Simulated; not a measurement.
# Sc2Te2, r2SCAN: a self-consistent calculation at fixed positions

Program: an electronic-structure code (development build), plane waves with its own PAW datasets. The cell is a known structure type with other elements put in, at an estimated volume, with no exact symmetry. It was generated, and needn't be a real material.

## Input

Lengths are in Å, energies in eV and positions fractional. Keys for the starting density, mixing and convergence are left out.

```yaml
crystal:
  lattice:
    - [4.08938058, 0.0704862, 0.01342267]
    - [-1.98364816, 3.54737611, -0.095828]
    - [0.02193158, -0.16813501, 6.75958458]
  atoms:
    - { symbol: Sc, position: [0.079111, 0.077965, 0.011826] }
    - { symbol: Sc, position: [0.009055, 0.038783, 0.522487] }
    - { symbol: Te, position: [0.293928, 0.683201, 0.278021] }
    - { symbol: Te, position: [0.611743, 0.292868, 0.73184] }
kpoints:
  mp_grid: { grid: [5, 5, 3], shift: [0.0, 0.0, 0.0] }
magnetization:
  spin_polarized: false
scf:
  occupations: { method: fermi_dirac }
  lower_state_search: "off"
hamiltonian:
  pseudopotentials: { kind: paw }
  xc: r2scan
basis:
  ecutwfc: 500
```

## Result

- Free energy: -18275.0691 eV per cell, -4568.7673 eV per atom (its zero depends on the PAW datasets)
- Energy extrapolated to zero smearing: -18275.0206 eV per cell
- Valence electrons: 54
- k-points at the start of the run: 38
- Spin: not polarised

Electrons near each atom are the smooth valence density's integral over a sphere (radii in Å: Sc 1.40, Te 1.40). The spheres may overlap, only waves up to 11 Å⁻¹ are summed, and the values aren't ionic charges.

| Atom | Electrons |
|---|---|
| Sc 1 | 9.54 |
| Sc 2 | 9.77 |
| Te 3 | 14.36 |
| Te 4 | 14.42 |

Long-wave Fourier components of the smooth valence density, as the integral over the cell of the density times exp(-iG·r), in electrons:

| h k l | d, Å | Re | Im |
|---|---|---|---|
| 0 0 1 | 6.753 | -4.06 | 0.77 |
| 1 0 0 | 3.603 | 2.41 | -7.41 |
| 0 1 0 | 3.578 | 6.16 | -5.78 |
| 1 -1 0 | 3.498 | 1.49 | -1.60 |
| 0 0 2 | 3.377 | -6.55 | -1.73 |
| 0 1 -1 | 3.229 | -18.2 | -3.94 |
| 1 0 -1 | 3.203 | 16.6 | 2.52 |
| 1 0 1 | 3.155 | -15.3 | -6.17 |
| 1 -1 1 | 3.146 | 16.8 | 2.42 |
| 0 1 1 | 3.098 | 18.4 | -0.16 |
| 1 -1 -1 | 3.067 | -12.7 | -5.01 |
| 0 1 -2 | 2.519 | 19.7 | -0.32 |
| 1 0 -2 | 2.487 | 14.1 | 0.92 |
| 1 -1 2 | 2.468 | 15.8 | -0.44 |

This state isn't known to be the ground state.
